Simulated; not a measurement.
# ClLuO4Bi2, PBE: a self-consistent calculation at fixed positions

Program: an electronic-structure code (development build), plane waves with its own PAW datasets. The cell is strained, with displaced atoms. It was generated, and needn't be a real material.

## Input

Lengths are in Å, energies in eV and positions fractional. Keys for the starting density, mixing and convergence are left out.

```yaml
crystal:
  lattice:
    - [3.866294, 0.161099, 0.025089]
    - [0.161099, 3.842607, -0.028838]
    - [0.058117, -0.0668, 8.917281]
  atoms:
    - { symbol: Cl, position: [0.985428, 0.979988, 0.509464] }
    - { symbol: Lu, position: [0.024984, 0.027725, 0.981963] }
    - { symbol: O, position: [0.477964, 0.996825, 0.864638] }
    - { symbol: O, position: [0.005103, 0.4935, 0.845723] }
    - { symbol: O, position: [0.509391, 0.022325, 0.149968] }
    - { symbol: O, position: [0.99038, 0.483403, 0.14667] }
    - { symbol: Bi, position: [0.508289, 0.47518, 0.72282] }
    - { symbol: Bi, position: [0.518256, 0.50438, 0.288198] }
kpoints:
  mp_grid: { grid: [5, 5, 2], shift: [0.5, 0.0, 0.5] }
magnetization:
  spin_polarized: false
scf:
  occupations: { method: fermi_dirac }
  lower_state_search: "off"
hamiltonian:
  pseudopotentials: { kind: paw }
  xc: pbe
basis:
  ecutwfc: 420
```

## Result

- Free energy: -42879.6654 eV per cell, -5359.9582 eV per atom (its zero depends on the PAW datasets)
- Energy extrapolated to zero smearing: -42879.6646 eV per cell
- Valence electrons: 86
- k-points at the start of the run: 25
- Spin: not polarised

Electrons near each atom are the smooth valence density's integral over a sphere (radii in Å: Cl 1.28, Lu 1.40, O 0.95, Bi 1.40). The spheres may overlap, only waves up to 11 Å⁻¹ are summed, and the values aren't ionic charges.

| Atom | Electrons |
|---|---|
| Cl 1 | 6.19 |
| Lu 2 | 23.15 |
| O 3 | 5.75 |
| O 4 | 5.74 |
| O 5 | 5.64 |
| O 6 | 5.65 |
| Bi 7 | 12.70 |
| Bi 8 | 12.68 |

Long-wave Fourier components of the smooth valence density, as its integral over the cell times exp(-iG·r), in electrons:

| h k l | d, Å | Re | Im |
|---|---|---|---|
| 0 0 1 | 8.916 | 25.6 | 2.99 |
| 0 0 2 | 4.458 | -0.14 | 5.32 |
| 1 0 0 | 3.856 | 4.60 | -1.25 |
| 0 1 0 | 3.832 | 4.51 | -5.35 |
| 1 0 1 | 3.557 | 19.6 | -1.16 |
| 0 1 -1 | 3.541 | 17.2 | -6.28 |
| 1 0 -1 | 3.521 | 15.6 | -6.44 |
| 0 1 1 | 3.501 | 19.3 | -2.43 |
| 0 0 3 | 2.972 | 5.08 | 5.89 |
| 1 0 2 | 2.937 | 34.5 | -1.30 |
| 0 1 -2 | 2.929 | 35.1 | -3.83 |
| 1 0 -2 | 2.896 | 30.8 | -5.48 |
| 0 1 2 | 2.884 | 33.1 | 1.53 |
| 1 1 0 | 2.839 | 16.3 | -5.60 |

This state isn't known to be the ground state.
